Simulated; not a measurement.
# O3, PBE: a self-consistent calculation at fixed positions

Program: an electronic-structure code (development build), plane waves with its own PAW datasets. The cell is a crystal's, with a point defect. It was generated, and needn't be a real material.

## Input

Lengths are in Å, energies in eV and positions fractional. Keys for the starting density, mixing and convergence are left out.

```yaml
crystal:
  lattice:
    - [3.633245, 0.012849, -0.007152]
    - [0.012849, 3.634848, -0.003721]
    - [-0.007152, -0.003721, 3.626871]
  atoms:
    - { symbol: O, position: [0.512955, 0.999669, 0.998095] }
    - { symbol: O, position: [0.979602, 0.494879, 0.026416] }
    - { symbol: O, position: [0.009681, 0.962315, 0.505392] }
kpoints:
  mp_grid: { grid: [5, 5, 5], shift: [0.5, 0.5, 0.0] }
magnetization:
  spin_polarized: false
scf:
  occupations: { method: fermi_dirac }
  lower_state_search: "off"
hamiltonian:
  pseudopotentials: { kind: paw }
  xc: pbe
basis:
  ecutwfc: 420
```

## Result

- Free energy: -1685.7211 eV per cell, -561.9070 eV per atom (its zero depends on the PAW datasets)
- Energy extrapolated to zero smearing: -1685.6337 eV per cell
- Valence electrons: 18
- k-points at the start of the run: 63
- Spin: not polarised

Electrons near each atom are the smooth valence density's integral over a sphere (radii in Å: O 0.95). The spheres may overlap, only waves up to 11 Å⁻¹ are summed, and the values aren't ionic charges.

| Atom | Electrons |
|---|---|
| O 1 | 4.98 |
| O 2 | 4.98 |
| O 3 | 4.98 |

Long-wave Fourier components of the smooth valence density, as its integral over the cell times exp(-iG·r), in electrons:

| h k l | d, Å | Re | Im |
|---|---|---|---|
| 0 1 0 | 3.635 | 4.48 | 0.95 |
| 1 0 0 | 3.633 | 4.56 | 0.69 |
| 0 0 1 | 3.627 | 4.54 | -0.55 |
| 1 1 0 | 2.579 | -3.71 | 0.35 |
| 1 0 -1 | 2.572 | -3.85 | 1.51 |
| 0 1 -1 | 2.570 | -3.49 | -1.75 |
| 0 1 1 | 2.565 | -3.60 | -0.20 |
| 1 0 1 | 2.562 | -3.67 | 0.47 |
| 1 -1 0 | 2.561 | -3.82 | -1.12 |
| 1 1 -1 | 2.106 | -8.69 | -1.31 |
| 1 1 1 | 2.098 | -8.87 | -0.21 |
| 1 -1 -1 | 2.093 | -8.66 | 0.29 |
| 1 -1 1 | 2.091 | -8.67 | 1.38 |
| 0 2 0 | 1.817 | 7.02 | 1.27 |

This state isn't known to be the ground state.
